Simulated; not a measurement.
# BiBrO4, PBE: a self-consistent calculation at fixed positions

Program: an electronic-structure code (development build), plane waves with its own PAW datasets. The cell is a known structure type with other elements put in, then strained and with its atoms displaced. It was generated, and needn't be a real material.

## Input

Lengths are in Å, energies in eV and positions fractional. Keys for the starting density, mixing and convergence are left out.

```yaml
crystal:
  lattice:
    - [-0.123851, 4.031941, 3.952823]
    - [3.881435, -0.018691, 3.847663]
    - [3.862403, 3.907749, 0.000341]
  atoms:
    - { symbol: Bi, position: [0.490949, 0.517049, 0.497991] }
    - { symbol: Br, position: [0.997357, 0.990885, 0.0141] }
    - { symbol: O, position: [0.140083, 0.125203, 0.114757] }
    - { symbol: O, position: [0.617976, 0.144124, 0.108341] }
    - { symbol: O, position: [0.130398, 0.126665, 0.611876] }
    - { symbol: O, position: [0.133529, 0.625887, 0.12713] }
kpoints:
  mp_grid: { grid: [4, 4, 4], shift: [0.0, 0.5, 0.0] }
magnetization:
  spin_polarized: false
scf:
  occupations: { method: gaussian, width: 0.1528 }
  lower_state_search: "off"
hamiltonian:
  pseudopotentials: { kind: paw }
  xc: pbe
basis:
  ecutwfc: 420
```

## Result

- Free energy: -17435.7977 eV per cell, -2905.9663 eV per atom (its zero depends on the PAW datasets)
- Energy extrapolated to zero smearing: -17435.7751 eV per cell
- Valence electrons: 46
- k-points at the start of the run: 32
- Spin: not polarised

Electrons near each atom are the smooth valence density's integral over a sphere (radii in Å: Bi 1.40, Br 1.40, O 0.95). The spheres may overlap, only waves up to 11 Å⁻¹ are summed, and the values aren't ionic charges.

| Atom | Electrons |
|---|---|
| Bi 1 | 12.39 |
| Br 2 | 8.18 |
| O 3 | 5.60 |
| O 4 | 5.52 |
| O 5 | 5.50 |
| O 6 | 5.65 |

Long-wave Fourier components of the smooth valence density, as its integral over the cell times exp(-iG·r), in electrons:

| h k l | d, Å | Re | Im |
|---|---|---|---|
| 1 0 0 | 4.682 | 0.16 | -8.97 |
| 0 1 0 | 4.518 | 0.57 | -6.61 |
| 0 0 1 | 4.491 | 1.22 | -7.69 |
| 1 1 1 | 4.490 | 0.90 | 7.94 |
| 1 0 1 | 3.976 | 12.1 | 0.41 |
| 0 1 1 | 3.931 | 13.4 | -1.04 |
| 1 1 0 | 3.898 | 13.3 | -0.26 |
| 1 -1 0 | 2.846 | 9.34 | 0.14 |
| 2 1 1 | 2.821 | 9.27 | -0.12 |
| 1 0 -1 | 2.805 | 9.18 | 0.49 |
| 0 1 -1 | 2.748 | 8.82 | -1.37 |
| 1 1 2 | 2.747 | 8.94 | -0.85 |
| 1 2 1 | 2.732 | 8.84 | -0.73 |
| 2 0 1 | 2.439 | -10.0 | -6.04 |

This state isn't known to be the ground state.
